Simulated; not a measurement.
# O3TiLa, HSE06: a self-consistent calculation at fixed positions

Program: an electronic-structure code (development build), plane waves with its own PAW datasets. The cell is strained, with displaced atoms. It was generated, and needn't be a real material.

## Input

Lengths are in Å, energies in eV and positions fractional. Keys for the starting density, mixing and convergence are left out.

```yaml
crystal:
  lattice:
    - [3.872466, 0.000155, 0.000198]
    - [0.000155, 3.872027, -1.1e-05]
    - [0.000198, -1.1e-05, 3.872359]
  atoms:
    - { symbol: O, position: [0.513645, 0.453841, 0.058373], spin: 0.0 }
    - { symbol: O, position: [0.00302, 0.54605, 0.510499], spin: 0.0 }
    - { symbol: O, position: [0.478784, 0.018827, 0.534893], spin: 0.0 }
    - { symbol: Ti, position: [0.458568, 0.483135, 0.5295], spin: 1.0 }
    - { symbol: La, position: [0.007156, 0.027032, 0.012982], spin: 0.0 }
kpoints:
  mp_grid: { grid: [5, 5, 5], shift: [0, 0, 0] }
magnetization:
  spin_polarized: true
scf:
  occupations: { method: fermi_dirac }
hamiltonian:
  pseudopotentials: { kind: paw }
  xc: hse06
basis:
  ecutwfc: 420
```

## Result

- Free energy: -10463.0589 eV per cell, -2092.6118 eV per atom (its zero depends on the PAW datasets)
- Energy extrapolated to zero smearing: -10463.0472 eV per cell
- Valence electrons: 41
- k-points at the start of the run: 63
- Spin: collinear
- Total spin moment of the cell: about -1.0 μB

Electrons near each atom are the smooth valence density's integral over a sphere (radii in Å: O 0.95, Ti 1.40, La 1.40). The spheres may overlap, only waves up to 11 Å⁻¹ are summed, and the values aren't ionic charges. The spin moments are the program's own, from other spheres that don't overlap.

| Atom | Electrons | Spin moment, μB |
|---|---|---|
| O 1 | 5.84 | -0.01 |
| O 2 | 5.84 | 0.00 |
| O 3 | 5.85 | 0.00 |
| Ti 4 | 12.73 | -0.49 |
| La 5 | 8.13 | -0.06 |

Long-wave Fourier components of the smooth valence density, as its integral over the cell times exp(-iG·r), in electrons:

| h k l | d, Å | Re | Im |
|---|---|---|---|
| 1 0 0 | 3.873 | -7.76 | -2.85 |
| 0 0 1 | 3.872 | -8.11 | 0.73 |
| 0 1 0 | 3.872 | -7.71 | -2.52 |
| 1 0 1 | 2.738 | 6.26 | 1.98 |
| 1 1 0 | 2.738 | 5.35 | 3.82 |
| 1 0 -1 | 2.738 | 5.06 | 3.14 |
| 0 1 -1 | 2.738 | 6.33 | -2.39 |
| 0 1 1 | 2.738 | 5.71 | -1.13 |
| 1 -1 0 | 2.738 | 5.83 | -2.34 |
| 1 1 1 | 2.236 | 6.80 | -4.23 |
| 1 -1 1 | 2.236 | 6.11 | -1.31 |
| 1 1 -1 | 2.236 | 7.25 | -1.28 |
| 1 -1 -1 | 2.236 | 6.81 | 1.29 |
| 2 0 0 | 1.936 | 13.9 | 2.35 |

This state isn't known to be the ground state. A hybrid can settle in a wrong state on a partly filled d or f shell, so these values are doubtful.
